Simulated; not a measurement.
# Cs2MoCl6, a composed functional: a self-consistent calculation at fixed positions

Program: an electronic-structure code (development build), plane waves with its own PAW datasets. The cell is strained, with displaced atoms. It was generated, and needn't be a real material. It carries a charge of +2 e.

## Input

Lengths are in Å, energies in eV and positions fractional. Keys for the starting density, mixing and convergence are left out.

```yaml
crystal:
  lattice:
    - [-0.069286, 5.264117, 5.205715]
    - [5.211643, 0.042095, 5.094334]
    - [5.217445, 5.158538, 0.036293]
  atoms:
    - { symbol: Cs, position: [0.303779, 0.246918, 0.237022] }
    - { symbol: Cs, position: [0.736836, 0.742048, 0.748275] }
    - { symbol: Mo, position: [0.005114, 0.976381, 0.028709] }
    - { symbol: Cl, position: [0.229178, 0.768656, 0.251451] }
    - { symbol: Cl, position: [0.185571, 0.803797, 0.765617] }
    - { symbol: Cl, position: [0.764883, 0.19247, 0.796742] }
    - { symbol: Cl, position: [0.769719, 0.237357, 0.244603] }
    - { symbol: Cl, position: [0.230817, 0.211282, 0.784883] }
    - { symbol: Cl, position: [0.767127, 0.776206, 0.236907] }
kpoints:
  mp_grid: { grid: [3, 3, 3], shift: [0.0, 0.0, 0.5] }
magnetization:
  spin_polarized: false
scf:
  occupations: { method: fermi_dirac }
  lower_state_search: "off"
hamiltonian:
  pseudopotentials: { kind: paw }
  xc: { exchange: { rpw86: 0.11, rpbe: 0.89 }, correlation: lyp }
total_charge: 2
basis:
  ecutwfc: 420
```

## Result

- Free energy: -22861.8685 eV per cell, -2540.2076 eV per atom (its zero depends on the PAW datasets)
- Energy extrapolated to zero smearing: -22861.8555 eV per cell
- Valence electrons: 72
- k-points at the start of the run: 14
- Spin: not polarised

Electrons near each atom are the smooth valence density's integral over a sphere (radii in Å: Cs 1.40, Mo 1.40, Cl 1.28). The spheres may overlap, only waves up to 11 Å⁻¹ are summed, and the values aren't ionic charges.

| Atom | Electrons |
|---|---|
| Cs 1 | 6.64 |
| Cs 2 | 6.64 |
| Mo 3 | 12.39 |
| Cl 4 | 6.13 |
| Cl 5 | 6.15 |
| Cl 6 | 6.13 |
| Cl 7 | 6.09 |
| Cl 8 | 6.13 |
| Cl 9 | 6.17 |

Long-wave Fourier components of the smooth valence density, as the integral over the cell of the density times exp(-iG·r), in electrons:

| h k l | d, Å | Re | Im |
|---|---|---|---|
| 1 0 0 | 6.103 | 14.5 | 0.55 |
| 1 1 1 | 5.997 | 16.2 | -0.89 |
| 0 0 1 | 5.939 | 15.9 | -2.34 |
| 0 1 0 | 5.929 | 18.6 | 1.61 |
| 0 1 1 | 5.248 | 10.5 | -0.24 |
| 1 0 1 | 5.188 | 10.1 | 0.55 |
| 1 1 0 | 5.130 | 10.7 | 3.50 |
| 1 -1 0 | 3.712 | 9.98 | -4.48 |
| 2 1 1 | 3.701 | 7.83 | -1.13 |
| 1 0 -1 | 3.695 | 8.92 | -0.67 |
| 1 1 2 | 3.668 | 8.28 | -1.07 |
| 1 2 1 | 3.643 | 8.92 | 2.73 |
| 0 1 -1 | 3.597 | 9.27 | -1.10 |
| 1 -1 -1 | 3.187 | 7.68 | -1.42 |

This state isn't known to be the ground state.
